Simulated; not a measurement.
# Cu4Pr2, PBE +U: a self-consistent calculation at fixed positions

Program: an electronic-structure code (development build), plane waves with its own PAW datasets. The cell is a known structure type with other elements put in, at an estimated volume. It was generated, and needn't be a real material.

## Input

Lengths are in Å, energies in eV and positions fractional. Keys for the starting density, mixing and convergence are left out.

```yaml
crystal:
  lattice:
    - [2.22530321, 3.85434309, 0.0]
    - [-2.2253042, 3.85434309, 3.04032227]
    - [4.45060742, 0.0, 3.04032227]
  atoms:
    - { symbol: Cu, position: [0.285, 0.3817, 0.0483], spin: 1.0 }
    - { symbol: Cu, position: [0.785, 0.8817, 0.5483], spin: 1.0 }
    - { symbol: Cu, position: [0.215, 0.1183, 0.4517], spin: 1.0 }
    - { symbol: Cu, position: [0.715, 0.6183, 0.9517], spin: 1.0 }
    - { symbol: Pr, position: [0.0, 0.0, 0.0], spin: 2.0 }
    - { symbol: Pr, position: [0.5, 0.5, 0.5], spin: 2.0 }
kpoints:
  mp_grid: { grid: [5, 4, 4], shift: [0.5, 0.0, 0.0] }
magnetization:
  spin_polarized: true
scf:
  occupations: { method: fermi_dirac }
hamiltonian:
  pseudopotentials: { kind: paw }
  xc: pbe
  hubbard:
    projectors: atomic
    sites:
      - { species: Cu, l: d, u_eff: 5.88 }
      - { species: Pr, l: f, u_eff: 2.3 }
basis:
  ecutwfc: 420
```

## Result

- Free energy: -40367.4339 eV per cell, -6727.9056 eV per atom (its zero depends on the PAW datasets)
- Energy extrapolated to zero smearing: -40367.3671 eV per cell
- Valence electrons: 102
- k-points at the start of the run: 42 (the crystal's symmetry wasn't imposed)
- Spin: collinear
- Total spin moment of the cell: about 4.8 μB

Electrons near each atom are the smooth valence density's integral over a sphere (radii in Å: Cu 1.40, Pr 1.40). The spheres may overlap, only waves up to 11 Å⁻¹ are summed, and the values aren't ionic charges. The spin moments are the program's own, from other spheres that don't overlap.

| Atom | Electrons | Spin moment, μB |
|---|---|---|
| Cu 1 | 18.74 | 0.02 |
| Cu 2 | 18.74 | 0.02 |
| Cu 3 | 18.74 | 0.02 |
| Cu 4 | 18.74 | 0.02 |
| Pr 5 | 10.65 | 2.11 |
| Pr 6 | 10.65 | 2.11 |

Long-wave Fourier components of the smooth valence density, as its integral over the cell times exp(-iG·r), in electrons:

| h k l | d, Å | Re | Im |
|---|---|---|---|
| 1 1 0 | 3.854 | -17.0 | 0.00 |
| 0 1 -1 | 3.854 | -17.1 | 0.00 |
| 1 0 1 | 3.854 | -17.0 | 0.00 |
| 0 1 1 | 3.040 | -41.9 | 0.00 |
| 1 0 -1 | 2.387 | 11.8 | 0.00 |
| 1 2 1 | 2.387 | 49.8 | 0.00 |
| 0 0 2 | 2.387 | 49.9 | 0.00 |
| 0 2 0 | 2.387 | 11.8 | 0.00 |
| 1 1 2 | 2.387 | 11.8 | 0.00 |
| 1 -1 0 | 2.387 | 49.8 | 0.00 |
| 1 2 -1 | 2.225 | 55.6 | 0.00 |
| 2 1 1 | 2.225 | 55.7 | 0.00 |
| 1 -1 2 | 2.225 | 55.6 | 0.00 |
| 2 2 1 | 2.017 | -0.04 | 0.00 |

This state isn't known to be the ground state. An open f shell has many self-consistent states, and a run often ends in a higher one.
